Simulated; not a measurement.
# SnCo2Nb, PBE: a self-consistent calculation at fixed positions

Program: an electronic-structure code (development build), plane waves with its own PAW datasets. The cell matches entry 1525519 of the Crystallography Open Database, at 1.025 times its volume per atom.

## Input

Lengths are in Å, energies in eV and positions fractional. Keys for the starting density, mixing and convergence are left out.

```yaml
crystal:
  lattice:
    - [0.0, 3.101816, 3.101816]
    - [3.101816, 0.0, 3.101816]
    - [3.101816, 3.101816, 0.0]
  atoms:
    - { symbol: Sn, position: [0.5, 0.5, 0.5] }
    - { symbol: Co, position: [0.25, 0.25, 0.25] }
    - { symbol: Co, position: [0.75, 0.75, 0.75] }
    - { symbol: Nb, position: [0.0, 0.0, 0.0] }
kpoints:
  mp_grid: { grid: [5, 5, 5], shift: [0.0, 0.0, 0.0] }
magnetization:
  spin_polarized: false
scf:
  occupations: { method: fermi_dirac }
  lower_state_search: "off"
hamiltonian:
  pseudopotentials: { kind: paw }
  xc: pbe
basis:
  ecutwfc: 420
```

## Result

- Free energy: -20829.2027 eV per cell, -5207.3007 eV per atom (its zero depends on the PAW datasets)
- Energy extrapolated to zero smearing: -20829.1026 eV per cell
- Valence electrons: 61
- k-points at the start of the run: 10
- Spin: not polarised

Electrons near each atom are the smooth valence density's integral over a sphere (radii in Å: Sn 1.40, Co 1.39, Nb 1.40). The spheres may overlap, only waves up to 11 Å⁻¹ are summed, and the values aren't ionic charges.

| Atom | Electrons |
|---|---|
| Sn 1 | 12.43 |
| Co 2 | 16.90 |
| Co 3 | 16.90 |
| Nb 4 | 11.25 |

Long-wave Fourier components of the smooth valence density, as its integral over the cell times exp(-iG·r), in electrons:

| h k l | d, Å | Re | Im |
|---|---|---|---|
| 0 1 0 | 3.582 | -1.31 | 0.00 |
| 1 0 0 | 3.582 | -1.31 | 0.00 |
| 1 1 1 | 3.582 | -1.31 | 0.00 |
| 0 0 1 | 3.582 | -1.31 | 0.00 |
| 0 1 1 | 3.102 | -10.4 | 0.00 |
| 1 0 1 | 3.102 | -10.4 | 0.00 |
| 1 1 0 | 3.102 | -10.4 | 0.00 |
| 1 1 2 | 2.193 | 30.9 | 0.00 |
| 1 -1 0 | 2.193 | 30.9 | 0.00 |
| 0 1 -1 | 2.193 | 30.9 | 0.00 |
| 1 0 -1 | 2.193 | 30.9 | 0.00 |
| 1 2 1 | 2.193 | 30.9 | 0.00 |
| 2 1 1 | 2.193 | 30.9 | 0.00 |
| 0 2 1 | 1.871 | -1.55 | 0.00 |

This state isn't known to be the ground state.
